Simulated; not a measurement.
# CrSmO3, PBE: a self-consistent calculation at fixed positions

Program: an electronic-structure code (development build), plane waves with its own PAW datasets. The cell is strained, with displaced atoms. It was generated, and needn't be a real material.

## Input

Lengths are in Å, energies in eV and positions fractional. Keys for the starting density, mixing and convergence are left out.

```yaml
crystal:
  lattice:
    - [3.894498, -0.019115, 0.038661]
    - [-0.019115, 3.866792, 0.04813]
    - [0.038661, 0.04813, 3.852887]
  atoms:
    - { symbol: Cr, position: [0.469937, 0.440606, 0.461991] }
    - { symbol: Sm, position: [0.988624, 0.956287, 0.038115] }
    - { symbol: O, position: [0.505951, 0.536248, 0.037986] }
    - { symbol: O, position: [0.019705, 0.455844, 0.497985] }
    - { symbol: O, position: [0.514153, 0.015428, 0.495012] }
kpoints:
  mp_grid: { grid: [5, 5, 5], shift: [0.5, 0.0, 0.0] }
magnetization:
  spin_polarized: false
scf:
  occupations: { method: fermi_dirac }
  lower_state_search: "off"
hamiltonian:
  pseudopotentials: { kind: paw }
  xc: pbe
basis:
  ecutwfc: 420
```

## Result

- Free energy: -13323.5481 eV per cell, -2664.7096 eV per atom (its zero depends on the PAW datasets)
- Energy extrapolated to zero smearing: -13323.1437 eV per cell
- Valence electrons: 48
- k-points at the start of the run: 63
- Spin: not polarised

Electrons near each atom are the smooth valence density's integral over a sphere (radii in Å: Cr 1.40, Sm 1.40, O 0.95). The spheres may overlap, only waves up to 11 Å⁻¹ are summed, and the values aren't ionic charges.

| Atom | Electrons |
|---|---|
| Cr 1 | 15.73 |
| Sm 2 | 13.68 |
| O 3 | 5.79 |
| O 4 | 5.74 |
| O 5 | 5.79 |

Long-wave Fourier components of the smooth valence density, as the integral over the cell of the density times exp(-iG·r), in electrons:

| h k l | d, Å | Re | Im |
|---|---|---|---|
| 1 0 0 | 3.894 | -4.89 | -1.23 |
| 0 1 0 | 3.866 | -4.45 | -1.72 |
| 0 0 1 | 3.851 | -5.23 | -6.51 |
| 1 0 1 | 2.766 | 11.8 | 3.73 |
| 0 1 1 | 2.763 | 11.2 | 8.79 |
| 1 -1 0 | 2.757 | 12.5 | -0.80 |
| 1 1 0 | 2.729 | 10.6 | 6.39 |
| 1 0 -1 | 2.711 | 12.1 | 1.20 |
| 0 1 -1 | 2.695 | 11.1 | 6.62 |
| 1 1 1 | 2.261 | 11.1 | -6.44 |
| 1 -1 -1 | 2.246 | 9.34 | 3.31 |
| 1 -1 1 | 2.238 | 8.37 | -4.43 |
| 1 1 -1 | 2.194 | 8.21 | 0.59 |
| 2 0 0 | 1.947 | 19.3 | 1.60 |

This state isn't known to be the ground state. Spin polarisation was switched off, and a magnetic state may lie much lower.
